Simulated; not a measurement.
# Sr2F2Zn2P2Si2S2Hf2, LDA: a self-consistent calculation at fixed positions

Program: an electronic-structure code (development build), plane waves with its own PAW datasets. The cell is a stack of two films. It was generated, and needn't be a real material.

## Input

Lengths are in Å, energies in eV and positions fractional. Keys for the starting density, mixing and convergence are left out.

```yaml
crystal:
  lattice:
    - [3.810414, -0.009199, 0.012532]
    - [-0.021772, 9.033545, 0.02472]
    - [0.025971, 0.021646, 8.036223]
  atoms:
    - { symbol: Sr, position: [0.869725, 0.265385, 0.410387] }
    - { symbol: Sr, position: [0.39862, 0.636935, 0.335321] }
    - { symbol: F, position: [0.882522, 0.532485, 0.205034] }
    - { symbol: F, position: [0.417935, 0.444183, 0.520492] }
    - { symbol: Zn, position: [0.871661, 0.934756, 0.505976] }
    - { symbol: Zn, position: [0.352281, 0.006662, 0.228072] }
    - { symbol: P, position: [0.384322, 0.247848, 0.061206] }
    - { symbol: P, position: [0.838287, 0.881455, 0.137026] }
    - { symbol: Si, position: [0.421858, 0.342177, 0.878477] }
    - { symbol: Si, position: [0.90994, 0.345431, 0.68566] }
    - { symbol: S, position: [0.916961, 0.956577, 0.847403] }
    - { symbol: S, position: [0.396131, 0.698649, 0.672664] }
    - { symbol: Hf, position: [0.888844, 0.621619, 0.876908] }
    - { symbol: Hf, position: [0.37297, 0.094573, 0.681061] }
kpoints:
  mp_grid: { grid: [5, 2, 3], shift: [0.5, 0.0, 0.0] }
magnetization:
  spin_polarized: false
scf:
  occupations: { method: cold, width: 0.0192 }
  lower_state_search: "off"
hamiltonian:
  pseudopotentials: { kind: paw }
  xc: lda
basis:
  ecutwfc: 420
```

## Result

- Free energy: -50331.8209 eV per cell, -3595.1301 eV per atom (its zero depends on the PAW datasets)
- Energy extrapolated to zero smearing: -50331.8209 eV per cell
- Valence electrons: 140
- k-points at the start of the run: 16
- Spin: not polarised

Electrons near each atom are the smooth valence density's integral over a sphere (radii in Å: Sr 1.40, F 0.96, Zn 1.40, P 1.39, Si 1.40, S 1.32, Hf 1.40). The spheres may overlap, only waves up to 11 Å⁻¹ are summed, and the values aren't ionic charges.

| Atom | Electrons |
|---|---|
| Sr 1 | 8.31 |
| Sr 2 | 8.15 |
| F 3 | 6.67 |
| F 4 | 6.69 |
| Zn 5 | 11.19 |
| Zn 6 | 11.40 |
| P 7 | 4.96 |
| P 8 | 4.45 |
| Si 9 | 4.30 |
| Si 10 | 3.54 |
| S 11 | 5.31 |
| S 12 | 5.31 |
| Hf 13 | 23.70 |
| Hf 14 | 23.97 |

Long-wave Fourier components of the smooth valence density, as its integral over the cell times exp(-iG·r), in electrons:

| h k l | d, Å | Re | Im |
|---|---|---|---|
| 0 1 0 | 9.033 | 7.84 | 3.57 |
| 0 0 1 | 8.036 | -10.7 | 20.1 |
| 0 1 1 | 6.020 | -14.1 | 17.7 |
| 0 1 -1 | 5.988 | -17.7 | 11.2 |
| 0 2 0 | 4.517 | 24.1 | -31.1 |
| 0 0 2 | 4.018 | -15.0 | 3.56 |
| 0 2 1 | 3.947 | 17.3 | -14.4 |
| 0 2 -1 | 3.928 | -27.1 | -8.47 |
| 1 0 0 | 3.810 | 0.14 | -0.21 |
| 0 1 2 | 3.679 | -28.2 | -26.5 |
| 0 1 -2 | 3.664 | 7.81 | 26.9 |
| 1 -1 0 | 3.517 | 2.11 | -33.8 |
| 1 1 0 | 3.505 | -29.2 | -0.53 |
| 1 0 1 | 3.452 | 15.5 | 10.6 |

This state isn't known to be the ground state.
